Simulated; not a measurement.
# W2Fe2O8, PBE +U: a self-consistent calculation at fixed positions

Program: an electronic-structure code (development build), plane waves with its own PAW datasets. The cell is a slab in vacuum. It was generated, and needn't be a real material.

## Input

Lengths are in Å, energies in eV and positions fractional. Keys for the starting density, mixing and convergence are left out.

```yaml
crystal:
  lattice:
    - [5.856692, 0.0, 0.0]
    - [-0.086594, 4.950836, 0.0]
    - [0.0, 0.0, 12.482176]
  atoms:
    - { symbol: W, position: [0.180434, 0.248001, 0.041498], spin: -1.0 }
    - { symbol: W, position: [0.812231, 0.758558, 0.042245], spin: -1.0 }
    - { symbol: Fe, position: [0.317367, 0.737756, 0.237755], spin: 4.0 }
    - { symbol: Fe, position: [0.668731, 0.245496, 0.230797], spin: 4.0 }
    - { symbol: O, position: [0.11117, 0.59295, 0.124779] }
    - { symbol: O, position: [0.120702, 0.899648, 0.340834] }
    - { symbol: O, position: [0.895774, 0.405729, 0.332906] }
    - { symbol: O, position: [0.888597, 0.086175, 0.119378] }
    - { symbol: O, position: [0.396743, 0.097263, 0.139239] }
    - { symbol: O, position: [0.393937, 0.411732, 0.325747] }
    - { symbol: O, position: [0.584234, 0.897989, 0.321825] }
    - { symbol: O, position: [0.598044, 0.593262, 0.136279] }
kpoints:
  mp_grid: { grid: [3, 4, 1], shift: [0.5, 0.5, 0.0] }
magnetization:
  spin_polarized: true
scf:
  occupations: { method: gaussian, width: 0.1965 }
  lower_state_search: "off"
hamiltonian:
  pseudopotentials: { kind: paw }
  xc: pbe
  hubbard:
    projectors: all-electron-ortho-atomic
    sites:
      - { species: Fe, l: d, u_eff: 2.54 }
      - { species: W, l: d, u_eff: 1.15 }
basis:
  ecutwfc: 420
```

## Result

- Free energy: -34244.9220 eV per cell, -2853.7435 eV per atom (its zero depends on the PAW datasets)
- Energy extrapolated to zero smearing: -34244.8795 eV per cell
- Valence electrons: 108
- k-points at the start of the run: 6
- Spin: collinear
- Total spin moment of the cell: about 0.2 μB

Electrons near each atom are the smooth valence density's integral over a sphere (radii in Å: W 1.40, Fe 1.40, O 0.95). The spheres may overlap, only waves up to 11 Å⁻¹ are summed, and the values aren't ionic charges. The spin moments are the program's own, from other spheres that don't overlap.

| Atom | Electrons | Spin moment, μB |
|---|---|---|
| W 1 | 12.32 | -0.92 |
| W 2 | 12.45 | -0.86 |
| Fe 3 | 15.65 | 3.39 |
| Fe 4 | 15.36 | 3.62 |
| O 5 | 5.65 | -0.05 |
| O 6 | 5.26 | -0.69 |
| O 7 | 5.24 | -0.80 |
| O 8 | 5.71 | -0.04 |
| O 9 | 5.66 | 0.05 |
| O 10 | 5.35 | -0.28 |
| O 11 | 5.36 | -0.26 |
| O 12 | 5.67 | 0.05 |

Long-wave Fourier components of the smooth valence density, as the integral over the cell of the density times exp(-iG·r), in electrons:

| h k l | d, Å | Re | Im |
|---|---|---|---|
| 0 0 1 | 12.482 | 33.1 | -75.8 |
| 0 0 2 | 6.241 | -21.3 | -20.7 |
| 1 0 0 | 5.856 | -4.73 | -1.58 |
| 1 0 1 | 5.301 | 5.82 | 13.4 |
| 1 0 -1 | 5.301 | 8.89 | -10.6 |
| 0 1 0 | 4.951 | -0.29 | 0.63 |
| 0 1 1 | 4.602 | 1.39 | 0.04 |
| 0 1 -1 | 4.602 | 0.20 | -1.77 |
| 1 0 2 | 4.270 | 23.4 | 0.15 |
| 1 0 -2 | 4.270 | 19.4 | 2.44 |
| 0 0 3 | 4.161 | 10.1 | -1.04 |
| 0 1 2 | 3.879 | 0.28 | -0.89 |
| 0 1 -2 | 3.879 | 3.06 | 0.03 |
| 1 -1 0 | 3.814 | -6.21 | 1.29 |

This state isn't known to be the ground state.
